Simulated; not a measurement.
# Cl6Ti2, a composed functional: a self-consistent calculation at fixed positions

Program: an electronic-structure code (development build), plane waves with its own PAW datasets. The cell is disordered. It was generated, and needn't be a real material.

## Input

Lengths are in Å, energies in eV and positions fractional. Keys for the starting density, mixing and convergence are left out.

```yaml
crystal:
  lattice:
    - [6.171371, -0.35272, -0.126416]
    - [0.812417, 5.968515, -0.122228]
    - [-0.941999, 0.209039, 5.510186]
  atoms:
    - { symbol: Cl, position: [0.602444, 0.236113, 0.256216] }
    - { symbol: Cl, position: [0.487371, 0.817074, 0.224176] }
    - { symbol: Cl, position: [0.77376, 0.545956, 0.025512] }
    - { symbol: Cl, position: [0.899528, 0.365562, 0.631485] }
    - { symbol: Cl, position: [0.034528, 0.007784, 0.377955] }
    - { symbol: Cl, position: [0.202236, 0.152287, 0.993394] }
    - { symbol: Ti, position: [0.623894, 0.997731, 0.759106] }
    - { symbol: Ti, position: [0.345846, 0.520331, 0.600292] }
kpoints:
  mp_grid: { grid: [3, 3, 4], shift: [0.5, 0.5, 0.5] }
magnetization:
  spin_polarized: false
scf:
  occupations: { method: fermi_dirac }
  lower_state_search: "off"
hamiltonian:
  pseudopotentials: { kind: paw }
  xc: { exchange: { b88: 0.85, rpbe: 0.15 }, correlation: pbesol }
basis:
  ecutwfc: 420
```

## Result

- Free energy: -11531.2021 eV per cell, -1441.4003 eV per atom (its zero depends on the PAW datasets)
- Energy extrapolated to zero smearing: -11530.9684 eV per cell
- Valence electrons: 66
- k-points at the start of the run: 18
- Spin: not polarised

Electrons near each atom are the smooth valence density's integral over a sphere (radii in Å: Cl 1.28, Ti 1.40). The spheres may overlap, only waves up to 11 Å⁻¹ are summed, and the values aren't ionic charges.

| Atom | Electrons |
|---|---|
| Cl 1 | 6.13 |
| Cl 2 | 6.11 |
| Cl 3 | 6.08 |
| Cl 4 | 6.09 |
| Cl 5 | 6.10 |
| Cl 6 | 6.08 |
| Ti 7 | 10.18 |
| Ti 8 | 10.18 |

Long-wave Fourier components of the smooth valence density, as its integral over the cell times exp(-iG·r), in electrons:

| h k l | d, Å | Re | Im |
|---|---|---|---|
| 1 0 0 | 6.051 | -10.3 | 4.23 |
| 0 1 0 | 6.006 | 2.82 | -6.88 |
| 0 0 1 | 5.492 | -3.35 | 3.68 |
| 1 0 -1 | 4.517 | 0.17 | 5.89 |
| 1 1 0 | 4.441 | -0.34 | -2.84 |
| 1 -1 0 | 4.104 | -2.15 | 8.22 |
| 0 1 1 | 4.072 | 6.23 | -3.64 |
| 0 1 -1 | 4.034 | 2.76 | 3.63 |
| 1 0 1 | 3.728 | -1.83 | 3.41 |
| 1 1 -1 | 3.702 | -4.99 | -2.31 |
| 1 -1 -1 | 3.525 | 11.9 | -5.70 |
| 1 1 1 | 3.249 | -18.3 | -14.2 |
| 1 -1 1 | 3.092 | -9.50 | -13.2 |
| 2 0 0 | 3.025 | 0.19 | -2.42 |

This state isn't known to be the ground state.
